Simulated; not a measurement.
# Ba5Cd2As4O2, r2SCAN: a self-consistent calculation at fixed positions

Program: an electronic-structure code (development build), plane waves with its own PAW datasets. The cell is a known structure type with other elements put in, then strained and with its atoms displaced. It was generated, and needn't be a real material.

## Input

Lengths are in Å, energies in eV and positions fractional. Keys for the starting density, mixing and convergence are left out.

```yaml
crystal:
  lattice:
    - [-0.010128, 4.81883, -0.000583]
    - [8.432461, -2.427139, 0.005492]
    - [-0.347793, 2.411191, -8.808841]
  atoms:
    - { symbol: Ba, position: [0.054335, 0.383379, 0.306176] }
    - { symbol: Ba, position: [0.989206, 0.65439, 0.703598] }
    - { symbol: Ba, position: [0.296027, 0.93612, 0.348478] }
    - { symbol: Ba, position: [0.716838, 0.068189, 0.639227] }
    - { symbol: Ba, position: [0.006791, 0.00419, 0.985892] }
    - { symbol: Cd, position: [0.235515, 0.405295, 0.874436] }
    - { symbol: Cd, position: [0.723588, 0.605253, 0.131171] }
    - { symbol: As, position: [0.379881, 0.700853, 0.996543] }
    - { symbol: As, position: [0.636631, 0.294932, 0.018506] }
    - { symbol: As, position: [0.404688, 0.368083, 0.5684] }
    - { symbol: As, position: [0.619187, 0.657994, 0.43718] }
    - { symbol: O, position: [0.090784, 0.932001, 0.694118] }
    - { symbol: O, position: [0.830302, 0.054301, 0.321872] }
kpoints:
  mp_grid: { grid: [4, 2, 2], shift: [0.5, 0.5, 0.0] }
magnetization:
  spin_polarized: false
scf:
  occupations: { method: fermi_dirac }
  lower_state_search: "off"
hamiltonian:
  pseudopotentials: { kind: paw }
  xc: r2scan
basis:
  ecutwfc: 500
```

## Result

- Free energy: -66969.0497 eV per cell, -5151.4654 eV per atom (its zero depends on the PAW datasets)
- Energy extrapolated to zero smearing: -66969.0491 eV per cell
- Valence electrons: 162
- k-points at the start of the run: 8
- Spin: not polarised

Electrons near each atom are the smooth valence density's integral over a sphere (radii in Å: Ba 1.40, Cd 1.40, As 1.40, O 0.95). The spheres may overlap, only waves up to 11 Å⁻¹ are summed, and the values aren't ionic charges.

| Atom | Electrons |
|---|---|
| Ba 1 | 7.36 |
| Ba 2 | 7.43 |
| Ba 3 | 7.39 |
| Ba 4 | 7.36 |
| Ba 5 | 7.37 |
| Cd 6 | 18.75 |
| Cd 7 | 18.78 |
| As 8 | 14.09 |
| As 9 | 14.03 |
| As 10 | 14.01 |
| As 11 | 14.01 |
| O 12 | 5.65 |
| O 13 | 5.59 |

Long-wave Fourier components of the smooth valence density, as its integral over the cell times exp(-iG·r), in electrons:

| h k l | d, Å | Re | Im |
|---|---|---|---|
| 0 0 1 | 8.808 | 16.5 | -0.62 |
| 0 1 0 | 8.421 | -32.4 | 3.68 |
| 0 1 -1 | 6.210 | -27.0 | -1.58 |
| 0 1 1 | 5.970 | -2.59 | -0.36 |
| 1 -1 1 | 4.497 | -15.6 | 2.17 |
| 1 0 0 | 4.488 | -16.2 | 2.40 |
| 1 -1 0 | 4.473 | 28.7 | 5.23 |
| 1 0 1 | 4.464 | 27.8 | 4.06 |
| 0 0 2 | 4.404 | 25.7 | -0.70 |
| 0 2 0 | 4.210 | 2.85 | 0.34 |
| 0 1 -2 | 3.967 | -19.2 | -3.31 |
| 0 2 -1 | 3.858 | 12.0 | -2.66 |
| 0 1 2 | 3.841 | -9.25 | 1.06 |
| 0 2 1 | 3.742 | -30.4 | -0.42 |

This state isn't known to be the ground state.
